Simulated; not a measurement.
# La2Si4Pt4, PBE: a self-consistent calculation at fixed positions

Program: an electronic-structure code (development build), plane waves with its own PAW datasets. The cell is disordered. It was generated, and needn't be a real material.

## Input

Lengths are in Å, energies in eV and positions fractional. Keys for the starting density, mixing and convergence are left out.

```yaml
crystal:
  lattice:
    - [6.772484, -0.348457, -0.292428]
    - [1.06514, 5.450722, 1.120212]
    - [1.023972, 0.41019, 5.310562]
  atoms:
    - { symbol: La, position: [0.776285, 0.645538, 0.818274] }
    - { symbol: La, position: [0.280999, 0.596315, 0.024278] }
    - { symbol: Si, position: [0.626744, 0.306389, 0.301807] }
    - { symbol: Si, position: [0.011352, 0.036703, 0.85599] }
    - { symbol: Si, position: [0.095281, 0.78919, 0.433638] }
    - { symbol: Si, position: [0.336009, 0.137712, 0.507092] }
    - { symbol: Pt, position: [0.552844, 0.222905, 0.793421] }
    - { symbol: Pt, position: [0.450267, 0.693678, 0.467714] }
    - { symbol: Pt, position: [0.989457, 0.223189, 0.241013] }
    - { symbol: Pt, position: [0.764374, 0.899055, 0.235781] }
kpoints:
  mp_grid: { grid: [3, 4, 4], shift: [0.0, 0.5, 0.5] }
magnetization:
  spin_polarized: false
scf:
  occupations: { method: fermi_dirac }
  lower_state_search: "off"
hamiltonian:
  pseudopotentials: { kind: paw }
  xc: pbe
basis:
  ecutwfc: 420
```

## Result

- Free energy: -65138.7617 eV per cell, -6513.8762 eV per atom (its zero depends on the PAW datasets)
- Energy extrapolated to zero smearing: -65138.6627 eV per cell
- Valence electrons: 110
- k-points at the start of the run: 24
- Spin: not polarised

Electrons near each atom are the smooth valence density's integral over a sphere (radii in Å: La 1.40, Si 1.40, Pt 1.40). The spheres may overlap, only waves up to 11 Å⁻¹ are summed, and the values aren't ionic charges.

| Atom | Electrons |
|---|---|
| La 1 | 8.39 |
| La 2 | 8.41 |
| Si 3 | 3.71 |
| Si 4 | 3.30 |
| Si 5 | 3.60 |
| Si 6 | 3.42 |
| Pt 7 | 16.99 |
| Pt 8 | 17.19 |
| Pt 9 | 17.18 |
| Pt 10 | 17.26 |

Long-wave Fourier components of the smooth valence density, as its integral over the cell times exp(-iG·r), in electrons:

| h k l | d, Å | Re | Im |
|---|---|---|---|
| 1 0 0 | 6.690 | -11.4 | 15.1 |
| 0 1 0 | 5.379 | 5.08 | 1.22 |
| 0 0 1 | 5.140 | -2.13 | -14.2 |
| 0 1 1 | 4.405 | 4.86 | -21.7 |
| 1 1 0 | 4.394 | 9.43 | 4.08 |
| 1 0 1 | 4.309 | 14.7 | -16.2 |
| 1 -1 0 | 4.016 | 7.10 | 20.9 |
| 1 1 1 | 4.003 | -16.3 | 13.6 |
| 1 0 -1 | 3.877 | 6.19 | 25.8 |
| 1 -1 -1 | 3.423 | -36.4 | 2.51 |
| 2 0 0 | 3.345 | 11.4 | 5.10 |
| 0 1 -1 | 3.274 | -5.01 | -0.66 |
| 2 1 0 | 2.965 | -15.7 | -24.3 |
| 1 -1 1 | 2.957 | 31.0 | -16.4 |

This state isn't known to be the ground state.
